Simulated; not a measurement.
# YbTi, PBE: a self-consistent calculation at fixed positions

Program: an electronic-structure code (development build), plane waves with its own PAW datasets. The cell is a known structure type with other elements put in, then strained and with its atoms displaced. It was generated, and needn't be a real material.

## Input

Lengths are in Å, energies in eV and positions fractional. Keys for the starting density, mixing and convergence are left out.

```yaml
crystal:
  lattice:
    - [3.334675, -0.004755, -0.029987]
    - [-0.004755, 3.293614, -0.014445]
    - [-0.03362, -0.016196, 3.76274]
  atoms:
    - { symbol: Yb, position: [0.973004, 0.917725, 0.993812] }
    - { symbol: Ti, position: [0.446619, 0.500899, 0.560853] }
kpoints:
  mp_grid: { grid: [5, 6, 5], shift: [0.0, 0.5, 0.0] }
magnetization:
  spin_polarized: true
scf:
  occupations: { method: fermi_dirac }
hamiltonian:
  pseudopotentials: { kind: paw }
  xc: pbe
basis:
  ecutwfc: 420
```

## Result

- Free energy: -16293.3930 eV per cell, -8146.6965 eV per atom (its zero depends on the PAW datasets)
- Energy extrapolated to zero smearing: -16293.3321 eV per cell
- Valence electrons: 36
- k-points at the start of the run: 75
- Spin: collinear, with every site's spin moment under 0.01 μB

Electrons near each atom are the smooth valence density's integral over a sphere (radii in Å: Yb 1.40, Ti 1.40). The spheres may overlap, only waves up to 11 Å⁻¹ are summed, and the values aren't ionic charges.

| Atom | Electrons |
|---|---|
| Yb 1 | 22.35 |
| Ti 2 | 10.90 |

Long-wave Fourier components of the smooth valence density, as its integral over the cell times exp(-iG·r), in electrons:

| h k l | d, Å | Re | Im |
|---|---|---|---|
| 0 0 1 | 3.762 | 10.5 | 3.95 |
| 1 0 0 | 3.334 | 9.72 | 0.35 |
| 0 1 0 | 3.293 | 7.24 | 8.59 |
| 1 0 -1 | 2.518 | 19.1 | 5.98 |
| 0 1 -1 | 2.489 | 18.5 | 8.92 |
| 1 0 1 | 2.473 | 20.1 | 2.68 |
| 0 1 1 | 2.467 | 17.8 | 5.27 |
| 1 -1 0 | 2.347 | 18.4 | -2.76 |
| 1 1 0 | 2.340 | 16.1 | 10.6 |
| 1 1 -1 | 2.004 | 5.80 | 4.04 |
| 1 -1 -1 | 1.997 | 7.37 | -7.61 |
| 1 -1 1 | 1.985 | 6.43 | -3.42 |
| 1 1 1 | 1.970 | 4.03 | 7.97 |
| 0 0 2 | 1.881 | 14.3 | -2.27 |

This state isn't known to be the ground state.
